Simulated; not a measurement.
# KLaO2, HSE06: a self-consistent calculation at fixed positions

Program: an electronic-structure code (development build), plane waves with its own PAW datasets. The cell matches entry 1534369 of the Crystallography Open Database, at 1.006 times its volume per atom.

## Input

Lengths are in Å, energies in eV and positions fractional. Keys for the starting density, mixing and convergence are left out.

```yaml
crystal:
  lattice:
    - [3.707265, 0.0, 0.0]
    - [-1.853633, 3.210592, 0.0]
    - [-1.853633, 1.070197, 6.248916]
  atoms:
    - { symbol: K, position: [0.0, 0.0, 0.0] }
    - { symbol: La, position: [0.5, 0.5, 0.5] }
    - { symbol: O, position: [0.24, 0.76, 0.72] }
    - { symbol: O, position: [0.76, 0.24, 0.28] }
kpoints:
  mp_grid: { grid: [4, 4, 2], shift: [0, 0, 0] }
magnetization:
  spin_polarized: false
scf:
  occupations: { method: cold, width: 0.284 }
hamiltonian:
  pseudopotentials: { kind: paw }
  xc: hse06
basis:
  ecutwfc: 420
```

## Result

The hybrid ran on the mesh above. Its free energy and density were then corrected to a 6×6×3 mesh, by adding the change that a PBE run showed between the two meshes.

- Free energy: -8932.9536 eV per cell, -2233.2384 eV per atom (its zero depends on the PAW datasets)
- Valence electrons: 32
- k-points at the start of the run: 14
- Spin: not polarised

Electrons near each atom are the smooth valence density's integral over a sphere (radii in Å: K 1.40, La 1.40, O 0.95). The spheres may overlap, only waves up to 11 Å⁻¹ are summed, and the values aren't ionic charges.

| Atom | Electrons |
|---|---|
| K 1 | 7.90 |
| La 2 | 8.15 |
| O 3 | 5.64 |
| O 4 | 5.64 |

Long-wave Fourier components of the smooth valence density, as its integral over the cell times exp(-iG·r), in electrons:

| h k l | d, Å | Re | Im |
|---|---|---|---|
| 0 0 1 | 6.249 | -2.87 | 0.00 |
| 1 0 0 | 3.164 | 1.57 | 0.00 |
| 1 -1 -1 | 3.164 | 1.57 | 0.00 |
| 0 1 0 | 3.164 | 1.57 | 0.00 |
| 0 0 2 | 3.124 | 0.77 | 0.00 |
| 1 0 1 | 2.649 | 15.9 | 0.00 |
| 1 -1 -2 | 2.649 | 15.9 | 0.00 |
| 0 1 -1 | 2.649 | 15.9 | 0.00 |
| 1 0 -2 | 2.439 | 3.79 | 0.00 |
| 1 -1 1 | 2.439 | 3.79 | 0.00 |
| 0 1 2 | 2.439 | 3.79 | 0.00 |
| 0 0 3 | 2.083 | 4.92 | 0.00 |
| 1 0 2 | 2.057 | -1.24 | 0.00 |
| 1 -1 -3 | 2.057 | -1.24 | 0.00 |

This state isn't known to be the ground state.
